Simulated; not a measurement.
# Li2Y2F8, r2SCAN: a self-consistent calculation at fixed positions

Program: an electronic-structure code (development build), plane waves with its own PAW datasets. The cell matches entry 1531435 of the Crystallography Open Database, at 0.968 times its volume per atom.

## Input

Lengths are in Å, energies in eV and positions fractional. Keys for the starting density, mixing and convergence are left out.

```yaml
crystal:
  lattice:
    - [-2.45305547, 2.45305547, 5.19658547]
    - [2.45305547, -2.45305547, 5.19658547]
    - [2.45305547, 2.45305547, -5.19658547]
  atoms:
    - { symbol: Li, position: [0.375, 0.125, 0.25] }
    - { symbol: Li, position: [0.625, 0.875, 0.75] }
    - { symbol: "Y", position: [0.875, 0.625, 0.25] }
    - { symbol: "Y", position: [0.125, 0.375, 0.75] }
    - { symbol: F, position: [0.1213, 0.7606, 0.8019] }
    - { symbol: F, position: [0.2606, 0.9587, 0.6393] }
    - { symbol: F, position: [0.4587, 0.3194, 0.6981] }
    - { symbol: F, position: [0.8194, 0.6213, 0.8607] }
    - { symbol: F, position: [0.8787, 0.2394, 0.1981] }
    - { symbol: F, position: [0.7394, 0.0413, 0.3607] }
    - { symbol: F, position: [0.5413, 0.6806, 0.3019] }
    - { symbol: F, position: [0.1806, 0.3787, 0.1393] }
kpoints:
  mp_grid: { grid: [4, 4, 5], shift: [0.5, 0.5, 0.0] }
magnetization:
  spin_polarized: false
scf:
  occupations: { method: cold, width: 0.174 }
  lower_state_search: "off"
hamiltonian:
  pseudopotentials: { kind: paw }
  xc: r2scan
basis:
  ecutwfc: 500
```

## Result

- Free energy: -14632.2365 eV per cell, -1219.3530 eV per atom (its zero depends on the PAW datasets)
- Energy extrapolated to zero smearing: -14632.2365 eV per cell
- Valence electrons: 84
- k-points at the start of the run: 40
- Spin: not polarised

Electrons near each atom are the smooth valence density's integral over a sphere (radii in Å: Li 1.40, Y 1.40, F 0.96). The spheres may overlap, only waves up to 11 Å⁻¹ are summed, and the values aren't ionic charges.

| Atom | Electrons |
|---|---|
| Li 1 | 4.40 |
| Li 2 | 4.40 |
| Y 3 | 9.27 |
| Y 4 | 9.27 |
| F 5 | 6.83 |
| F 6 | 6.83 |
| F 7 | 6.83 |
| F 8 | 6.83 |
| F 9 | 6.83 |
| F 10 | 6.83 |
| F 11 | 6.83 |
| F 12 | 6.83 |

Long-wave Fourier components of the smooth valence density, as its integral over the cell times exp(-iG·r), in electrons:

| h k l | d, Å | Re | Im |
|---|---|---|---|
| 0 1 0 | 4.437 | -8.66 | 0.00 |
| 0 1 -1 | 4.437 | -8.66 | 0.00 |
| 1 0 0 | 4.437 | 8.66 | 0.00 |
| 1 0 -1 | 4.437 | -8.66 | 0.00 |
| 0 2 -1 | 2.885 | 11.9 | 0.00 |
| 2 0 -1 | 2.885 | -11.9 | 0.00 |
| 1 1 0 | 2.885 | -11.9 | 0.00 |
| 1 1 -2 | 2.885 | 11.9 | 0.00 |
| 1 2 -2 | 2.830 | 5.69 | 0.00 |
| 1 2 -1 | 2.830 | -5.69 | 0.00 |
| 2 1 -2 | 2.830 | -5.69 | 0.00 |
| 2 1 -1 | 2.830 | -5.69 | 0.00 |
| 2 2 -2 | 2.598 | 9.49 | 0.00 |
| 1 -1 1 | 2.453 | 16.8 | 0.00 |

This state isn't known to be the ground state.
